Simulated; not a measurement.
# CaO2H2, PBE: a self-consistent calculation at fixed positions

Program: an electronic-structure code (development build), plane waves with its own PAW datasets. The cell matches entry 9000113 of the Crystallography Open Database, at 1.012 times its volume per atom.

## Input

Lengths are in Å, energies in eV and positions fractional. Keys for the starting density, mixing and convergence are left out.

```yaml
crystal:
  lattice:
    - [3.606556, 0.0, 0.0]
    - [-1.803278, 3.123373, 0.0]
    - [0.0, 0.0, 4.924191]
  atoms:
    - { symbol: Ca, position: [0.0, 0.0, 0.0] }
    - { symbol: O, position: [0.33333, 0.66667, 0.233] }
    - { symbol: O, position: [0.66667, 0.33333, 0.767] }
    - { symbol: H, position: [0.33333, 0.66667, 0.418] }
    - { symbol: H, position: [0.66667, 0.33333, 0.582] }
kpoints:
  mp_grid: { grid: [6, 6, 4], shift: [0.0, 0.0, 0.5] }
magnetization:
  spin_polarized: false
scf:
  occupations: { method: fermi_dirac }
  lower_state_search: "off"
hamiltonian:
  pseudopotentials: { kind: paw }
  xc: pbe
basis:
  ecutwfc: 420
```

## Result

- Free energy: -2987.7672 eV per cell, -597.5534 eV per atom (its zero depends on the PAW datasets)
- Energy extrapolated to zero smearing: -2987.7672 eV per cell
- Valence electrons: 24
- k-points at the start of the run: 20
- Spin: not polarised

Electrons near each atom are the smooth valence density's integral over a sphere (radii in Å: Ca 1.40, O 0.95, H 0.66). The spheres may overlap, only waves up to 11 Å⁻¹ are summed, and the values aren't ionic charges.

| Atom | Electrons |
|---|---|
| Ca 1 | 8.57 |
| O 2 | 5.91 |
| O 3 | 5.91 |
| H 4 | 1.22 |
| H 5 | 1.22 |

Long-wave Fourier components of the smooth valence density, as its integral over the cell times exp(-iG·r), in electrons:

| h k l | d, Å | Re | Im |
|---|---|---|---|
| 0 0 1 | 4.924 | 7.61 | 0.00 |
| 0 1 0 | 3.123 | 0.60 | 0.00 |
| 1 0 0 | 3.123 | 0.60 | 0.00 |
| 1 -1 0 | 3.123 | 0.60 | 0.00 |
| 0 1 1 | 2.638 | 12.6 | 0.00 |
| 0 1 -1 | 2.638 | -2.57 | 0.00 |
| 1 0 1 | 2.638 | -2.57 | 0.00 |
| 1 0 -1 | 2.638 | 12.6 | 0.00 |
| 1 -1 1 | 2.638 | 12.6 | 0.00 |
| 1 -1 -1 | 2.638 | -2.57 | 0.00 |
| 0 0 2 | 2.462 | -2.67 | 0.00 |
| 0 1 2 | 1.934 | 6.73 | 0.00 |
| 0 1 -2 | 1.934 | 5.57 | 0.00 |
| 1 0 2 | 1.934 | 5.57 | 0.00 |

This state isn't known to be the ground state.
